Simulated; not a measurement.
# H4I6O2K2, PBE: a self-consistent calculation at fixed positions

Program: an electronic-structure code (development build), plane waves with its own PAW datasets. The cell is strained, with displaced atoms. It was generated, and needn't be a real material.

## Input

Lengths are in Å, energies in eV and positions fractional. Keys for the starting density, mixing and convergence are left out.

```yaml
crystal:
  lattice:
    - [4.53327, -0.085108, -0.046693]
    - [-0.184722, 9.686386, 0.045875]
    - [0.222575, 0.033663, 8.708364]
  atoms:
    - { symbol: H, position: [0.386327, 0.796713, 0.369497] }
    - { symbol: H, position: [0.88965, 0.207759, 0.867275] }
    - { symbol: H, position: [0.372551, 0.650513, 0.340933] }
    - { symbol: H, position: [0.867228, 0.349607, 0.839853] }
    - { symbol: I, position: [0.384965, 0.030336, 0.003089] }
    - { symbol: I, position: [0.881212, 0.964622, 0.497137] }
    - { symbol: O, position: [0.396897, 0.734625, 0.292015] }
    - { symbol: O, position: [0.899482, 0.268452, 0.794644] }
    - { symbol: I, position: [0.923763, 0.455277, 0.407256] }
    - { symbol: I, position: [0.429192, 0.544638, 0.908048] }
    - { symbol: K, position: [0.904905, 0.764924, 0.120691] }
    - { symbol: K, position: [0.406088, 0.234463, 0.621911] }
    - { symbol: I, position: [0.170639, 0.242441, 0.202635] }
    - { symbol: I, position: [0.667095, 0.754748, 0.698924] }
kpoints:
  mp_grid: { grid: [4, 2, 2], shift: [0.0, 0.0, 0.5] }
magnetization:
  spin_polarized: false
scf:
  occupations: { method: fermi_dirac }
  lower_state_search: "off"
hamiltonian:
  pseudopotentials: { kind: paw }
  xc: pbe
basis:
  ecutwfc: 420
```

## Result

- Free energy: -49357.6454 eV per cell, -3525.5461 eV per atom (its zero depends on the PAW datasets)
- Energy extrapolated to zero smearing: -49357.6453 eV per cell
- Valence electrons: 136
- k-points at the start of the run: 8
- Spin: not polarised

Electrons near each atom are the smooth valence density's integral over a sphere (radii in Å: H 0.66, I 1.40, O 0.95, K 1.40). The spheres may overlap, only waves up to 11 Å⁻¹ are summed, and the values aren't ionic charges.

| Atom | Electrons |
|---|---|
| H 1 | 1.22 |
| H 2 | 1.38 |
| H 3 | 1.19 |
| H 4 | 1.25 |
| I 5 | 15.08 |
| I 6 | 15.11 |
| O 7 | 6.10 |
| O 8 | 6.17 |
| I 9 | 15.07 |
| I 10 | 15.10 |
| K 11 | 7.83 |
| K 12 | 7.82 |
| I 13 | 14.99 |
| I 14 | 15.04 |

Long-wave Fourier components of the smooth valence density, as its integral over the cell times exp(-iG·r), in electrons:

| h k l | d, Å | Re | Im |
|---|---|---|---|
| 0 1 0 | 9.681 | 1.56 | 0.51 |
| 0 0 1 | 8.710 | -0.18 | -0.74 |
| 0 1 1 | 6.503 | -9.22 | -2.96 |
| 0 1 -1 | 6.447 | 9.27 | -1.27 |
| 0 2 0 | 4.840 | -4.82 | 0.52 |
| 1 0 0 | 4.530 | -0.64 | 0.47 |
| 0 0 2 | 4.355 | 5.99 | 3.84 |
| 0 2 1 | 4.247 | 5.15 | -20.1 |
| 0 2 -1 | 4.215 | -4.05 | -19.2 |
| 1 -1 0 | 4.165 | 21.4 | 13.8 |
| 1 0 1 | 4.045 | -39.6 | -46.2 |
| 1 1 0 | 4.045 | -21.2 | -14.6 |
| 1 0 -1 | 3.994 | -5.63 | -3.47 |
| 0 1 2 | 3.985 | 15.6 | -23.7 |

This state isn't known to be the ground state.
